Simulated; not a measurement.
# O8Na4S4, PBE: a self-consistent calculation at fixed positions

Program: an electronic-structure code (development build), plane waves with its own PAW datasets. The cell matches entry 2310568 of the Crystallography Open Database, at 1.006 times its volume per atom.

## Input

Lengths are in Å, energies in eV and positions fractional. Keys for the starting density, mixing and convergence are left out.

```yaml
crystal:
  lattice:
    - [6.417493, 0.0, 0.0]
    - [0.0, 6.57282, 0.0]
    - [3.166558, 0.0, 5.743676]
  atoms:
    - { symbol: O, position: [0.4603, 0.193, 0.855] }
    - { symbol: O, position: [0.0397, 0.193, 0.645] }
    - { symbol: O, position: [0.5397, 0.807, 0.145] }
    - { symbol: O, position: [0.9603, 0.807, 0.355] }
    - { symbol: Na, position: [0.2876, 0.851, 0.975] }
    - { symbol: Na, position: [0.2124, 0.851, 0.525] }
    - { symbol: Na, position: [0.7124, 0.149, 0.025] }
    - { symbol: Na, position: [0.7876, 0.149, 0.475] }
    - { symbol: O, position: [0.0297, 0.2375, 0.0856] }
    - { symbol: O, position: [0.4703, 0.2375, 0.4144] }
    - { symbol: O, position: [0.9703, 0.7625, 0.9144] }
    - { symbol: O, position: [0.5297, 0.7625, 0.5856] }
    - { symbol: S, position: [0.2627, 0.3443, 0.926] }
    - { symbol: S, position: [0.2373, 0.3443, 0.574] }
    - { symbol: S, position: [0.7373, 0.6557, 0.074] }
    - { symbol: S, position: [0.7627, 0.6557, 0.426] }
kpoints:
  mp_grid: { grid: [3, 3, 3], shift: [0.0, 0.0, 0.5] }
magnetization:
  spin_polarized: false
scf:
  occupations: { method: fermi_dirac }
  lower_state_search: "off"
hamiltonian:
  pseudopotentials: { kind: paw }
  xc: pbe
basis:
  ecutwfc: 420
```

## Result

- Free energy: -14096.2827 eV per cell, -881.0177 eV per atom (its zero depends on the PAW datasets)
- Energy extrapolated to zero smearing: -14096.2827 eV per cell
- Valence electrons: 108
- k-points at the start of the run: 10
- Spin: not polarised

Electrons near each atom are the smooth valence density's integral over a sphere (radii in Å: O 0.95, Na 1.40, S 1.32). The spheres may overlap, only waves up to 11 Å⁻¹ are summed, and the values aren't ionic charges.

| Atom | Electrons |
|---|---|
| O 1 | 5.90 |
| O 2 | 5.90 |
| O 3 | 5.90 |
| O 4 | 5.90 |
| Na 5 | 8.35 |
| Na 6 | 8.35 |
| Na 7 | 8.35 |
| Na 8 | 8.35 |
| O 9 | 5.86 |
| O 10 | 5.86 |
| O 11 | 5.86 |
| O 12 | 5.86 |
| S 13 | 7.35 |
| S 14 | 7.35 |
| S 15 | 7.35 |
| S 16 | 7.35 |

Long-wave Fourier components of the smooth valence density, as its integral over the cell times exp(-iG·r), in electrons:

| h k l | d, Å | Re | Im |
|---|---|---|---|
| 0 1 0 | 6.573 | 18.2 | 0.00 |
| 1 0 1 | 5.585 | 12.1 | 0.00 |
| 0 1 1 | 4.325 | 6.66 | 0.00 |
| 0 1 -1 | 4.325 | -6.66 | 0.00 |
| 1 1 0 | 4.271 | 2.59 | 0.00 |
| 1 -1 0 | 4.271 | -2.59 | 0.00 |
| 1 1 1 | 4.256 | -6.22 | 0.00 |
| 1 -1 1 | 4.256 | -6.22 | 0.00 |
| 1 0 -1 | 3.299 | -13.7 | 0.00 |
| 0 2 0 | 3.286 | -44.7 | 0.00 |
| 1 1 -1 | 2.948 | -6.55 | 0.00 |
| 1 -1 -1 | 2.948 | -6.55 | 0.00 |
| 1 1 2 | 2.933 | -15.0 | 0.00 |
| 1 -1 2 | 2.933 | 15.0 | 0.00 |

This state isn't known to be the ground state.
